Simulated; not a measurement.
# Ni2O8W2F, r2SCAN: a self-consistent calculation at fixed positions

Program: an electronic-structure code (development build), plane waves with its own PAW datasets. The cell is a crystal's, with a point defect. It was generated, and needn't be a real material.

## Input

Lengths are in Å, energies in eV and positions fractional. Keys for the starting density, mixing and convergence are left out.

```yaml
crystal:
  lattice:
    - [4.676525, -0.079829, -0.140281]
    - [-0.098252, 5.883939, -0.071469]
    - [-0.152277, -0.061907, 5.148619]
  atoms:
    - { symbol: Ni, position: [0.501515, 0.664752, 0.241012], spin: 2.0 }
    - { symbol: Ni, position: [0.513673, 0.337842, 0.761847], spin: 2.0 }
    - { symbol: O, position: [0.203969, 0.111388, 0.901752], spin: 0.0 }
    - { symbol: O, position: [0.790049, 0.096195, 0.577742], spin: 0.0 }
    - { symbol: O, position: [0.777359, 0.882046, 0.071739], spin: 0.0 }
    - { symbol: O, position: [0.231811, 0.886417, 0.393056], spin: 0.0 }
    - { symbol: O, position: [0.266149, 0.369807, 0.398139], spin: 0.0 }
    - { symbol: O, position: [0.743818, 0.380271, 0.11327], spin: 0.0 }
    - { symbol: O, position: [0.731382, 0.6128, 0.595551], spin: 0.0 }
    - { symbol: O, position: [0.272216, 0.625338, 0.896159], spin: 0.0 }
    - { symbol: W, position: [0.009032, 0.181962, 0.260425], spin: 1.0 }
    - { symbol: W, position: [0.99991, 0.826772, 0.750784], spin: 1.0 }
    - { symbol: F, position: [0.499917, 0.036719, 0.023771], spin: 0.0 }
kpoints:
  mp_grid: { grid: [4, 3, 4], shift: [0.0, 0.5, 0.5] }
magnetization:
  spin_polarized: true
scf:
  occupations: { method: gaussian, width: 0.2083 }
hamiltonian:
  pseudopotentials: { kind: paw }
  xc: r2scan
basis:
  ecutwfc: 500
```

## Result

- Free energy: -37837.4461 eV per cell, -2910.5728 eV per atom (its zero depends on the PAW datasets)
- Energy extrapolated to zero smearing: -37837.4231 eV per cell
- Valence electrons: 119
- k-points at the start of the run: 24
- Spin: collinear
- Total spin moment of the cell: about 3.0 μB

Electrons near each atom are the smooth valence density's integral over a sphere (radii in Å: Ni 1.38, O 0.95, W 1.40, F 0.96). The spheres may overlap, only waves up to 11 Å⁻¹ are summed, and the values aren't ionic charges. The spin moments are the program's own, from other spheres that don't overlap.

| Atom | Electrons | Spin moment, μB |
|---|---|---|
| Ni 1 | 17.44 | 1.60 |
| Ni 2 | 17.27 | 1.59 |
| O 3 | 5.79 | -0.02 |
| O 4 | 5.71 | 0.04 |
| O 5 | 5.75 | 0.06 |
| O 6 | 5.66 | 0.05 |
| O 7 | 5.85 | 0.04 |
| O 8 | 5.74 | 0.06 |
| O 9 | 5.73 | 0.07 |
| O 10 | 5.72 | 0.05 |
| W 11 | 13.18 | -0.05 |
| W 12 | 12.86 | -0.15 |
| F 13 | 6.79 | -0.14 |

Long-wave Fourier components of the smooth valence density, as its integral over the cell times exp(-iG·r), in electrons:

| h k l | d, Å | Re | Im |
|---|---|---|---|
| 0 1 0 | 5.880 | 0.36 | -1.15 |
| 0 0 1 | 5.141 | 7.44 | -1.43 |
| 1 0 0 | 4.668 | -14.9 | 1.00 |
| 0 1 -1 | 3.920 | -2.84 | 0.19 |
| 0 1 1 | 3.822 | 11.8 | -0.49 |
| 1 -1 0 | 3.720 | 21.2 | -1.22 |
| 1 1 0 | 3.596 | 21.4 | -1.33 |
| 1 0 -1 | 3.564 | -5.88 | -1.28 |
| 1 0 1 | 3.357 | -8.84 | 1.27 |
| 1 -1 -1 | 3.060 | -38.4 | -3.02 |
| 1 1 -1 | 3.036 | 30.5 | -0.94 |
| 1 -1 1 | 2.969 | 27.8 | -0.27 |
| 0 2 0 | 2.940 | -12.3 | -1.31 |
| 1 1 1 | 2.864 | -36.4 | 4.40 |

This state isn't known to be the ground state.
